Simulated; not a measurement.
# Tl2Au2Sb2, a composed functional: a self-consistent calculation at fixed positions

Program: an electronic-structure code (development build), plane waves with its own PAW datasets. The cell is a known structure type with other elements put in, at an estimated volume. It was generated, and needn't be a real material.

## Input

Lengths are in Å, energies in eV and positions fractional. Keys for the starting density, mixing and convergence are left out.

```yaml
crystal:
  lattice:
    - [2.328301, 4.032735, 0.0]
    - [-2.328301, 4.032735, 0.0]
    - [0.0, 0.0, 8.807133]
  atoms:
    - { symbol: Tl, position: [0.3333, 0.3334, 0.75] }
    - { symbol: Tl, position: [0.6666, 0.6667, 0.25] }
    - { symbol: Au, position: [0.0, 0.0, 0.0] }
    - { symbol: Au, position: [0.0, 0.0, 0.5] }
    - { symbol: Sb, position: [0.3333, 0.3334, 0.25] }
    - { symbol: Sb, position: [0.6666, 0.6667, 0.75] }
kpoints:
  mp_grid: { grid: [5, 5, 2], shift: [0.0, 0.0, 0.0] }
magnetization:
  spin_polarized: false
scf:
  occupations: { method: methfessel_paxton, width: 0.0233 }
  lower_state_search: "off"
hamiltonian:
  pseudopotentials: { kind: paw }
  xc: { exchange: b88, correlation: pbe }
basis:
  ecutwfc: 420
```

## Result

- Free energy: -62361.6487 eV per cell, -10393.6081 eV per atom (its zero depends on the PAW datasets)
- Energy extrapolated to zero smearing: -62361.6485 eV per cell
- Valence electrons: 94
- k-points at the start of the run: 18
- Spin: not polarised

Electrons near each atom are the smooth valence density's integral over a sphere (radii in Å: Tl 1.40, Au 1.40, Sb 1.40). The spheres may overlap, only waves up to 11 Å⁻¹ are summed, and the values aren't ionic charges.

| Atom | Electrons |
|---|---|
| Tl 1 | 11.43 |
| Tl 2 | 11.43 |
| Au 3 | 17.65 |
| Au 4 | 17.65 |
| Sb 5 | 13.12 |
| Sb 6 | 13.12 |

Long-wave Fourier components of the smooth valence density, as its integral over the cell times exp(-iG·r), in electrons:

| h k l | d, Å | Re | Im |
|---|---|---|---|
| 0 0 2 | 4.404 | -11.3 | 0.00 |
| 0 1 0 | 4.033 | 9.10 | 0.01 |
| 1 0 0 | 4.033 | 9.10 | -0.01 |
| 1 1 0 | 4.033 | 9.11 | 0.00 |
| 0 1 1 | 3.667 | -3.39 | 0.00 |
| 0 1 -1 | 3.667 | 3.39 | 0.00 |
| 1 0 1 | 3.667 | -3.39 | 0.00 |
| 1 0 -1 | 3.667 | 3.39 | 0.00 |
| 1 1 1 | 3.667 | 3.39 | 0.00 |
| 1 1 -1 | 3.667 | -3.39 | 0.00 |
| 0 1 2 | 2.974 | 38.9 | 0.00 |
| 0 1 -2 | 2.974 | 38.9 | 0.00 |
| 1 0 2 | 2.974 | 38.9 | 0.00 |
| 1 0 -2 | 2.974 | 38.9 | 0.00 |

This state isn't known to be the ground state.
